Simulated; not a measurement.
# MgSb, PBE with spin-orbit coupling: a self-consistent calculation at fixed positions

Program: an electronic-structure code (development build), plane waves with its own PAW datasets. The cell is a known structure type with other elements put in, then strained and with its atoms displaced. It was generated, and needn't be a real material.

## Input

Lengths are in Å, energies in eV and positions fractional. Keys for the starting density, mixing and convergence are left out.

```yaml
crystal:
  lattice:
    - [3.697013, 0.06018, -0.049981]
    - [0.06018, 3.659804, -0.01825]
    - [-0.049981, -0.01825, 3.554096]
  atoms:
    - { symbol: Mg, position: [0.049, 0.027201, 0.984488] }
    - { symbol: Sb, position: [0.515929, 0.521116, 0.517789] }
kpoints:
  mp_grid: { grid: [5, 5, 5], shift: [0.5, 0.0, 0.5] }
magnetization:
  noncollinear: true
  spin_orbit: true
scf:
  occupations: { method: fermi_dirac }
hamiltonian:
  pseudopotentials: { kind: paw_fr }
  xc: pbe
basis:
  ecutwfc: 420
```

## Result

- Free energy: -8410.9369 eV per cell, -4205.4684 eV per atom (its zero depends on the PAW datasets)
- Energy extrapolated to zero smearing: -8410.9181 eV per cell
- Valence electrons: 25
- k-points at the start of the run: 63
- Spin: spinor wavefunctions, with every site's spin moment under 0.01 μB

Electrons near each atom are the smooth valence density's integral over a sphere (radii in Å: Mg 1.40, Sb 1.40). The spheres may overlap, only waves up to 11 Å⁻¹ are summed, and the values aren't ionic charges.

| Atom | Electrons |
|---|---|
| Mg 1 | 8.83 |
| Sb 2 | 13.09 |

Long-wave Fourier components of the smooth valence density, as its integral over the cell times exp(-iG·r), in electrons:

| h k l | d, Å | Re | Im |
|---|---|---|---|
| 1 0 0 | 3.695 | -2.98 | -1.31 |
| 0 1 0 | 3.658 | -2.65 | 0.06 |
| 0 0 1 | 3.553 | -2.53 | 1.88 |
| 1 1 0 | 2.643 | 13.6 | -4.89 |
| 1 0 -1 | 2.597 | 13.8 | -2.52 |
| 0 1 -1 | 2.561 | 14.0 | -1.90 |
| 1 -1 0 | 2.558 | 14.1 | -0.65 |
| 0 1 1 | 2.537 | 13.9 | -2.31 |
| 1 0 1 | 2.527 | 13.7 | -2.94 |
| 1 1 -1 | 2.148 | -1.27 | -2.50 |
| 1 1 1 | 2.094 | -0.30 | -0.12 |
| 1 -1 -1 | 2.088 | -0.33 | -2.25 |
| 1 -1 1 | 2.064 | -0.17 | 0.24 |
| 2 0 0 | 1.847 | 9.60 | -4.20 |

This state isn't known to be the ground state.
